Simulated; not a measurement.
# Hf2Te2Ge2, a composed functional: a self-consistent calculation at fixed positions

Program: an electronic-structure code (development build), plane waves with its own PAW datasets. The cell is strained, with displaced atoms. It was generated, and needn't be a real material.

## Input

Lengths are in Å, energies in eV and positions fractional. Keys for the starting density, mixing and convergence are left out.

```yaml
crystal:
  lattice:
    - [3.876432, -0.018303, -0.02091]
    - [-0.018303, 3.816761, -0.090684]
    - [-0.045927, -0.199176, 8.447413]
  atoms:
    - { symbol: Hf, position: [0.040689, 0.459844, 0.248074] }
    - { symbol: Hf, position: [0.480611, 0.035881, 0.740876] }
    - { symbol: Te, position: [0.91469, 0.509875, 0.649936] }
    - { symbol: Te, position: [0.491362, 0.999807, 0.387365] }
    - { symbol: Ge, position: [0.027209, 0.031005, 0.999229] }
    - { symbol: Ge, position: [0.445355, 0.519159, 0.998898] }
kpoints:
  mp_grid: { grid: [5, 5, 2], shift: [0.5, 0.5, 0.0] }
magnetization:
  spin_polarized: false
scf:
  occupations: { method: fermi_dirac }
  lower_state_search: "off"
hamiltonian:
  pseudopotentials: { kind: paw }
  xc: { exchange: r2scan, correlation: pbe }
basis:
  ecutwfc: 500
```

## Result

- Free energy: -54058.4252 eV per cell, -9009.7375 eV per atom (its zero depends on the PAW datasets)
- Energy extrapolated to zero smearing: -54058.4057 eV per cell
- Valence electrons: 112
- k-points at the start of the run: 26
- Spin: not polarised

Electrons near each atom are the smooth valence density's integral over a sphere (radii in Å: Hf 1.40, Te 1.40, Ge 1.40). The spheres may overlap, only waves up to 11 Å⁻¹ are summed, and the values aren't ionic charges.

| Atom | Electrons |
|---|---|
| Hf 1 | 23.99 |
| Hf 2 | 24.10 |
| Te 3 | 14.44 |
| Te 4 | 14.34 |
| Ge 5 | 13.22 |
| Ge 6 | 13.21 |

Long-wave Fourier components of the smooth valence density, as its integral over the cell times exp(-iG·r), in electrons:

| h k l | d, Å | Re | Im |
|---|---|---|---|
| 0 0 1 | 8.440 | 5.47 | 2.46 |
| 0 0 2 | 4.220 | -20.4 | -2.18 |
| 1 0 0 | 3.876 | -1.63 | -7.89 |
| 0 1 0 | 3.813 | 0.04 | -9.55 |
| 0 1 -1 | 3.539 | -2.23 | -22.5 |
| 1 0 -1 | 3.537 | 11.9 | 15.0 |
| 1 0 1 | 3.508 | -2.88 | -31.0 |
| 0 1 1 | 3.415 | -4.20 | 20.2 |
| 0 1 -2 | 2.898 | 4.10 | -9.09 |
| 1 0 -2 | 2.871 | -7.67 | 14.9 |
| 1 0 2 | 2.839 | 1.63 | -14.8 |
| 0 0 3 | 2.813 | 33.7 | -4.28 |
| 0 1 2 | 2.765 | 3.86 | 22.4 |
| 1 -1 0 | 2.732 | -27.8 | 1.46 |

This state isn't known to be the ground state.
